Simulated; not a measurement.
# Rb2U2Cu2S6, r2SCAN: a self-consistent calculation at fixed positions

Program: an electronic-structure code (development build), plane waves with its own PAW datasets. The cell is a known structure type with other elements put in, at an estimated volume. It was generated, and needn't be a real material.

## Input

Lengths are in Å, energies in eV and positions fractional. Keys for the starting density, mixing and convergence are left out.

```yaml
crystal:
  lattice:
    - [4.001905, 0.0, 0.0]
    - [2.000952, -7.590181, 0.0]
    - [0.0, 0.0, -10.331391]
  atoms:
    - { symbol: Rb, position: [0.74058, 0.51884, 0.75] }
    - { symbol: Rb, position: [0.25942, 0.48116, 0.25] }
    - { symbol: U, position: [0.0, 0.0, 0.0] }
    - { symbol: U, position: [0.0, 0.0, 0.5] }
    - { symbol: Cu, position: [0.46459, 0.07082, 0.75] }
    - { symbol: Cu, position: [0.53541, 0.92918, 0.25] }
    - { symbol: S, position: [0.05358, 0.89284, 0.75] }
    - { symbol: S, position: [0.94642, 0.10716, 0.25] }
    - { symbol: S, position: [0.38467, 0.23066, 0.94237] }
    - { symbol: S, position: [0.61533, 0.76934, 0.44237] }
    - { symbol: S, position: [0.61533, 0.76934, 0.05763] }
    - { symbol: S, position: [0.38467, 0.23066, 0.55763] }
kpoints:
  mp_grid: { grid: [5, 3, 2], shift: [0.0, 0.0, 0.0] }
magnetization:
  spin_polarized: false
scf:
  occupations: { method: fermi_dirac, width: 0.1009 }
  lower_state_search: standard
hamiltonian:
  pseudopotentials: { kind: paw }
  xc: r2scan
basis:
  ecutwfc: 500
```

## Result

- Free energy: -53467.6690 eV per cell, -4455.6391 eV per atom (its zero depends on the PAW datasets)
- Energy extrapolated to zero smearing: -53467.3977 eV per cell
- Valence electrons: 120
- k-points at the start of the run: 16
- Spin: not polarised

Electrons near each atom are the smooth valence density's integral over a sphere (radii in Å: Rb 1.40, U 1.40, Cu 1.40, S 1.32). The spheres may overlap, only waves up to 11 Å⁻¹ are summed, and the values aren't ionic charges.

| Atom | Electrons |
|---|---|
| Rb 1 | 7.44 |
| Rb 2 | 7.44 |
| U 3 | 10.87 |
| U 4 | 10.87 |
| Cu 5 | 18.66 |
| Cu 6 | 18.66 |
| S 7 | 5.48 |
| S 8 | 5.48 |
| S 9 | 5.43 |
| S 10 | 5.43 |
| S 11 | 5.43 |
| S 12 | 5.43 |

Long-wave Fourier components of the smooth valence density, as the integral over the cell of the density times exp(-iG·r), in electrons:

| h k l | d, Å | Re | Im |
|---|---|---|---|
| 0 1 0 | 7.590 | 51.9 | 0.00 |
| 0 1 1 | 6.117 | 14.3 | 0.00 |
| 0 1 -1 | 6.117 | -14.3 | 0.00 |
| 0 0 2 | 5.166 | -23.2 | 0.00 |
| 0 1 2 | 4.271 | -6.14 | 0.00 |
| 0 1 -2 | 4.271 | -6.14 | 0.00 |
| 1 0 0 | 3.870 | -20.9 | 0.00 |
| 1 1 0 | 3.870 | -20.9 | 0.00 |
| 0 2 0 | 3.795 | 32.7 | 0.00 |
| 1 0 1 | 3.624 | 2.23 | 0.00 |
| 1 0 -1 | 3.624 | -2.23 | 0.00 |
| 1 1 1 | 3.624 | -2.23 | 0.00 |
| 1 1 -1 | 3.624 | 2.23 | 0.00 |
| 0 2 1 | 3.562 | 21.1 | 0.00 |

This state isn't known to be the ground state.
